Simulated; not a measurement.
# AlNi3, HSE06: a self-consistent calculation at fixed positions

Program: an electronic-structure code (development build), plane waves with its own PAW datasets. The cell is a known structure type with other elements put in, then strained and with its atoms displaced. It was generated, and needn't be a real material.

## Input

Lengths are in Å, energies in eV and positions fractional. Keys for the starting density, mixing and convergence are left out.

```yaml
crystal:
  lattice:
    - [3.505655, 0.004114, 0.000638]
    - [0.004114, 3.527521, 0.001227]
    - [0.000638, 0.001227, 3.531889]
  atoms:
    - { symbol: Al, position: [0.038966, 0.021449, 0.991144] }
    - { symbol: Ni, position: [0.977995, 0.494606, 0.480339], spin: 2.0 }
    - { symbol: Ni, position: [0.557304, 0.05095, 0.454705], spin: 2.0 }
    - { symbol: Ni, position: [0.486423, 0.523777, 0.988033], spin: 2.0 }
kpoints:
  mp_grid: { grid: [5, 5, 5], shift: [0, 0, 0] }
magnetization:
  spin_polarized: true
scf:
  occupations: { method: fermi_dirac }
hamiltonian:
  pseudopotentials: { kind: paw }
  xc: hse06
basis:
  ecutwfc: 420
```

## Result

- Free energy: -18052.1087 eV per cell, -4513.0272 eV per atom (its zero depends on the PAW datasets)
- Energy extrapolated to zero smearing: -18052.0912 eV per cell
- Valence electrons: 57
- k-points at the start of the run: 63
- Spin: collinear
- Total spin moment of the cell: about 1.4 μB

Electrons near each atom are the smooth valence density's integral over a sphere (radii in Å: Al 1.40, Ni 1.38). The spheres may overlap, only waves up to 11 Å⁻¹ are summed, and the values aren't ionic charges. The spin moments are the program's own, from other spheres that don't overlap.

| Atom | Electrons | Spin moment, μB |
|---|---|---|
| Al 1 | 2.72 | -0.05 |
| Ni 2 | 18.21 | 0.64 |
| Ni 3 | 18.22 | 0.67 |
| Ni 4 | 18.16 | 0.54 |

Long-wave Fourier components of the smooth valence density, as its integral over the cell times exp(-iG·r), in electrons:

| h k l | d, Å | Re | Im |
|---|---|---|---|
| 0 0 1 | 3.532 | -13.1 | -4.79 |
| 0 1 0 | 3.527 | -14.3 | -3.06 |
| 1 0 0 | 3.506 | -12.9 | 5.69 |
| 0 1 1 | 2.497 | -12.3 | 3.26 |
| 0 1 -1 | 2.495 | -9.74 | 8.65 |
| 1 1 0 | 2.490 | -9.27 | 4.80 |
| 1 0 1 | 2.489 | -11.6 | -6.14 |
| 1 0 -1 | 2.488 | -14.7 | -7.77 |
| 1 -1 0 | 2.484 | -12.4 | 2.09 |
| 1 1 1 | 2.035 | 30.5 | -0.84 |
| 1 1 -1 | 2.034 | 27.0 | -9.62 |
| 1 -1 -1 | 2.032 | 31.0 | -1.88 |
| 1 -1 1 | 2.031 | 30.6 | 8.20 |
| 0 0 2 | 1.766 | 26.0 | 8.71 |

This state isn't known to be the ground state.
